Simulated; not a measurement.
# Tb2O2I2, a composed functional: a self-consistent calculation at fixed positions

Program: an electronic-structure code (development build), plane waves with its own PAW datasets. The cell is a known structure type with other elements put in, at an estimated volume. It was generated, and needn't be a real material.

## Input

Lengths are in Å, energies in eV and positions fractional. Keys for the starting density, mixing and convergence are left out.

```yaml
crystal:
  lattice:
    - [3.90016152, 0.0, 0.0]
    - [0.0, 3.90016152, 0.0]
    - [0.0, 0.0, 9.19616961]
  atoms:
    - { symbol: Tb, position: [0.0, 0.5, 0.125] }
    - { symbol: Tb, position: [0.5, 0.0, 0.875] }
    - { symbol: O, position: [0.0, 0.0, 0.0] }
    - { symbol: O, position: [0.5, 0.5, 0.0] }
    - { symbol: I, position: [0.0, 0.5, 0.68] }
    - { symbol: I, position: [0.5, 0.0, 0.32] }
kpoints:
  mp_grid: { grid: [5, 5, 2], shift: [0.5, 0.5, 0.0] }
magnetization:
  spin_polarized: false
scf:
  occupations: { method: fermi_dirac }
  lower_state_search: standard
hamiltonian:
  pseudopotentials: { kind: paw }
  xc: { exchange: r2scan, correlation: pbe }
basis:
  ecutwfc: 500
```

## Result

- Free energy: -36105.1259 eV per cell, -6017.5210 eV per atom (its zero depends on the PAW datasets)
- Energy extrapolated to zero smearing: -36105.1257 eV per cell
- Valence electrons: 84
- k-points at the start of the run: 26 (the crystal's symmetry wasn't imposed)
- Spin: not polarised

Electrons near each atom are the smooth valence density's integral over a sphere (radii in Å: Tb 1.40, O 0.95, I 1.40). The spheres may overlap, only waves up to 11 Å⁻¹ are summed, and the values aren't ionic charges.

| Atom | Electrons |
|---|---|
| Tb 1 | 16.82 |
| Tb 2 | 16.82 |
| O 3 | 5.79 |
| O 4 | 5.79 |
| I 5 | 15.17 |
| I 6 | 15.17 |

Long-wave Fourier components of the smooth valence density, as its integral over the cell times exp(-iG·r), in electrons:

| h k l | d, Å | Re | Im |
|---|---|---|---|
| 0 0 1 | 9.196 | 23.2 | 0.00 |
| 0 0 2 | 4.598 | -6.04 | 0.00 |
| 0 1 1 | 3.591 | 0.00 | -2.76 |
| 0 1 -1 | 3.591 | 0.00 | 2.76 |
| 1 0 1 | 3.591 | -0.03 | 2.77 |
| 1 0 -1 | 3.591 | 0.03 | -2.77 |
| 0 0 3 | 3.065 | 12.6 | 0.00 |
| 0 1 2 | 2.974 | 0.00 | 38.4 |
| 0 1 -2 | 2.974 | 0.00 | -38.4 |
| 1 0 2 | 2.974 | -0.04 | -38.4 |
| 1 0 -2 | 2.974 | 0.04 | 38.4 |
| 1 1 0 | 2.758 | -31.5 | 0.04 |
| 1 -1 0 | 2.758 | -31.5 | 0.04 |
| 1 1 1 | 2.642 | 1.30 | 0.02 |

This state isn't known to be the ground state.
